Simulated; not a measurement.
# Ga4Te4Cl4, r2SCAN: a self-consistent calculation at fixed positions

Program: an electronic-structure code (development build), plane waves with its own PAW datasets. The cell is a crystal's, with a point defect. It was generated, and needn't be a real material.

## Input

Lengths are in Å, energies in eV and positions fractional. Keys for the starting density, mixing and convergence are left out.

```yaml
crystal:
  lattice:
    - [5.729902, -0.008349, 0.001927]
    - [-0.020637, 14.110021, -0.041086]
    - [0.001344, -0.011594, 3.988038]
  atoms:
    - { symbol: Ga, position: [0.004162, 0.312092, 0.998595] }
    - { symbol: Ga, position: [0.940105, 0.682944, 0.986729] }
    - { symbol: Ga, position: [0.539311, 0.184028, 0.513002] }
    - { symbol: Te, position: [0.496411, 0.817202, 0.516342] }
    - { symbol: Cl, position: [0.265803, 0.419497, 0.003893] }
    - { symbol: Cl, position: [0.738768, 0.578525, 0.992902] }
    - { symbol: Cl, position: [0.781157, 0.060044, 0.466644] }
    - { symbol: Cl, position: [0.227835, 0.938848, 0.48106] }
    - { symbol: Te, position: [0.213006, 0.158631, 0.049285] }
    - { symbol: Ga, position: [0.759746, 0.850387, 0.99821] }
    - { symbol: Te, position: [0.731623, 0.329497, 0.50717] }
    - { symbol: Te, position: [0.256569, 0.645931, 0.532739] }
kpoints:
  mp_grid: { grid: [3, 2, 5], shift: [0.5, 0.5, 0.5] }
magnetization:
  spin_polarized: false
scf:
  occupations: { method: cold, width: 0.1504 }
  lower_state_search: "off"
hamiltonian:
  pseudopotentials: { kind: paw }
  xc: r2scan
basis:
  ecutwfc: 500
```

## Result

- Free energy: -47478.4918 eV per cell, -3956.5410 eV per atom (its zero depends on the PAW datasets)
- Energy extrapolated to zero smearing: -47478.4929 eV per cell
- Valence electrons: 144
- k-points at the start of the run: 15
- Spin: not polarised

Electrons near each atom are the smooth valence density's integral over a sphere (radii in Å: Ga 1.40, Te 1.40, Cl 1.28). The spheres may overlap, only waves up to 11 Å⁻¹ are summed, and the values aren't ionic charges.

| Atom | Electrons |
|---|---|
| Ga 1 | 12.41 |
| Ga 2 | 12.68 |
| Ga 3 | 12.23 |
| Te 4 | 14.22 |
| Cl 5 | 6.28 |
| Cl 6 | 6.53 |
| Cl 7 | 6.22 |
| Cl 8 | 6.23 |
| Te 9 | 14.17 |
| Ga 10 | 12.07 |
| Te 11 | 14.36 |
| Te 12 | 14.13 |

Long-wave Fourier components of the smooth valence density, as its integral over the cell times exp(-iG·r), in electrons:

| h k l | d, Å | Re | Im |
|---|---|---|---|
| 0 1 0 | 14.110 | 1.19 | -1.70 |
| 0 2 0 | 7.055 | -39.0 | -2.01 |
| 1 0 0 | 5.730 | 0.31 | 4.66 |
| 1 -1 0 | 5.314 | -12.0 | 4.69 |
| 1 1 0 | 5.303 | -13.1 | -2.91 |
| 0 3 0 | 4.703 | 3.26 | 7.95 |
| 1 -2 0 | 4.454 | 23.3 | -1.28 |
| 1 2 0 | 4.441 | -21.1 | -9.86 |
| 0 0 1 | 3.988 | -2.16 | 0.99 |
| 0 1 -1 | 3.844 | -3.36 | 3.83 |
| 0 1 1 | 3.832 | -14.6 | -5.08 |
| 1 -3 0 | 3.641 | 35.0 | 2.16 |
| 1 3 0 | 3.630 | 31.1 | 3.43 |
| 0 4 0 | 3.527 | -34.7 | -2.95 |

This state isn't known to be the ground state.
